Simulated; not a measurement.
# I2Ba2H2, a composed functional: a self-consistent calculation at fixed positions

Program: an electronic-structure code (development build), plane waves with its own PAW datasets. The cell is a known structure type with other elements put in, at an estimated volume, with no exact symmetry. It was generated, and needn't be a real material.

## Input

Lengths are in Å, energies in eV and positions fractional. Keys for the starting density, mixing and convergence are left out.

```yaml
crystal:
  lattice:
    - [4.78055215, -0.03892021, -0.01243028]
    - [-0.03892021, 4.81333269, -0.00692237]
    - [-0.02043323, -0.01137968, 7.80345429]
  atoms:
    - { symbol: I, position: [0.200676, 0.236233, 0.661915] }
    - { symbol: I, position: [0.713472, 0.797607, 0.342136] }
    - { symbol: Ba, position: [0.22247, 0.281784, 0.194453] }
    - { symbol: Ba, position: [0.679264, 0.760811, 0.82817] }
    - { symbol: H, position: [0.789588, 0.286636, 0.949621] }
    - { symbol: H, position: [0.213713, 0.725382, 0.970007] }
kpoints:
  mp_grid: { grid: [4, 4, 3], shift: [0.0, 0.5, 0.5] }
magnetization:
  spin_polarized: false
scf:
  occupations: { method: fermi_dirac }
  lower_state_search: "off"
hamiltonian:
  pseudopotentials: { kind: paw }
  xc:
    exchange: { pbe: { weight: 1.0, kappa: 1.129, mu: 0.1359 } }
    correlation: lda
basis:
  ecutwfc: 420
```

## Result

- Free energy: -26896.6834 eV per cell, -4482.7806 eV per atom (its zero depends on the PAW datasets)
- Energy extrapolated to zero smearing: -26896.6834 eV per cell
- Valence electrons: 56
- k-points at the start of the run: 24
- Spin: not polarised

Electrons near each atom are the smooth valence density's integral over a sphere (radii in Å: I 1.40, Ba 1.40, H 0.66). The spheres may overlap, only waves up to 11 Å⁻¹ are summed, and the values aren't ionic charges.

| Atom | Electrons |
|---|---|
| I 1 | 15.19 |
| I 2 | 15.19 |
| Ba 3 | 7.32 |
| Ba 4 | 7.35 |
| H 5 | 0.64 |
| H 6 | 0.65 |

Long-wave Fourier components of the smooth valence density, as its integral over the cell times exp(-iG·r), in electrons:

| h k l | d, Å | Re | Im |
|---|---|---|---|
| 0 0 1 | 7.803 | -8.07 | 0.35 |
| 0 1 0 | 4.813 | 4.02 | -0.43 |
| 1 0 0 | 4.780 | -0.04 | -0.22 |
| 0 1 -1 | 4.102 | -14.7 | 1.81 |
| 0 1 1 | 4.091 | 8.25 | -0.15 |
| 1 0 -1 | 4.086 | -12.1 | -2.85 |
| 1 0 1 | 4.067 | 10.6 | 3.03 |
| 0 0 2 | 3.902 | -15.4 | 2.13 |
| 1 -1 0 | 3.419 | 26.5 | 11.8 |
| 1 1 0 | 3.364 | -27.7 | -5.00 |
| 1 -1 -1 | 3.134 | -11.5 | -3.16 |
| 1 -1 1 | 3.130 | -7.25 | -2.54 |
| 1 1 -1 | 3.096 | 4.13 | -0.26 |
| 1 1 1 | 3.083 | 14.8 | 2.39 |

This state isn't known to be the ground state.
